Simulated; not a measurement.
# O2Eu2Cl2, a composed functional: a self-consistent calculation at fixed positions

Program: an electronic-structure code (development build), plane waves with its own PAW datasets. The cell is strained, with displaced atoms. It was generated, and needn't be a real material.

## Input

Lengths are in Å, energies in eV and positions fractional. Keys for the starting density, mixing and convergence are left out.

```yaml
crystal:
  lattice:
    - [3.829015, -0.000979, -0.02636]
    - [-0.000979, 3.987497, 0.047053]
    - [-0.044514, 0.079458, 6.590878]
  atoms:
    - { symbol: O, position: [0.025347, 0.018561, 0.012858] }
    - { symbol: O, position: [0.424986, 0.476361, 0.990632] }
    - { symbol: Eu, position: [0.987497, 0.486523, 0.188396] }
    - { symbol: Eu, position: [0.519168, 0.920906, 0.820466] }
    - { symbol: Cl, position: [0.95188, 0.483574, 0.638965] }
    - { symbol: Cl, position: [0.497996, 0.987761, 0.366615] }
kpoints:
  mp_grid: { grid: [5, 5, 3], shift: [0.5, 0.0, 0.0] }
magnetization:
  spin_polarized: false
scf:
  occupations: { method: fermi_dirac, width: 0.0129 }
  lower_state_search: "off"
hamiltonian:
  pseudopotentials: { kind: paw }
  xc:
    exchange: { pbe: { weight: 1.0, kappa: 0.684, mu: 0.1115 } }
    correlation: { pbe: { weight: 1.0, beta: 0.0788 } }
basis:
  ecutwfc: 420
```

## Result

- Free energy: -20480.9666 eV per cell, -3413.4944 eV per atom (its zero depends on the PAW datasets)
- Energy extrapolated to zero smearing: -20480.9343 eV per cell
- Valence electrons: 60
- k-points at the start of the run: 38
- Spin: not polarised

Electrons near each atom are the smooth valence density's integral over a sphere (radii in Å: O 0.95, Eu 1.40, Cl 1.28). The spheres may overlap, only waves up to 11 Å⁻¹ are summed, and the values aren't ionic charges.

| Atom | Electrons |
|---|---|
| O 1 | 5.64 |
| O 2 | 5.68 |
| Eu 3 | 14.87 |
| Eu 4 | 14.89 |
| Cl 5 | 6.25 |
| Cl 6 | 6.23 |

Long-wave Fourier components of the smooth valence density, as the integral over the cell of the density times exp(-iG·r), in electrons:

| h k l | d, Å | Re | Im |
|---|---|---|---|
| 0 0 1 | 6.589 | 15.3 | -0.32 |
| 0 1 0 | 3.987 | -1.35 | 3.19 |
| 1 0 0 | 3.829 | 0.34 | 0.53 |
| 0 1 1 | 3.447 | -5.01 | 12.1 |
| 0 1 -1 | 3.375 | 4.76 | -10.7 |
| 1 0 -1 | 3.330 | 1.45 | 11.0 |
| 0 0 2 | 3.295 | -5.62 | 0.61 |
| 1 0 1 | 3.291 | -1.09 | -16.5 |
| 1 -1 0 | 2.762 | -13.9 | 5.95 |
| 1 1 0 | 2.761 | -15.3 | -4.89 |
| 1 -1 -1 | 2.571 | 9.15 | 1.98 |
| 0 1 2 | 2.570 | -2.53 | 12.6 |
| 1 1 1 | 2.553 | 6.03 | 0.85 |
| 1 1 -1 | 2.541 | 2.25 | -0.30 |

This state isn't known to be the ground state. Spin polarisation was switched off, and a magnetic state may lie much lower.
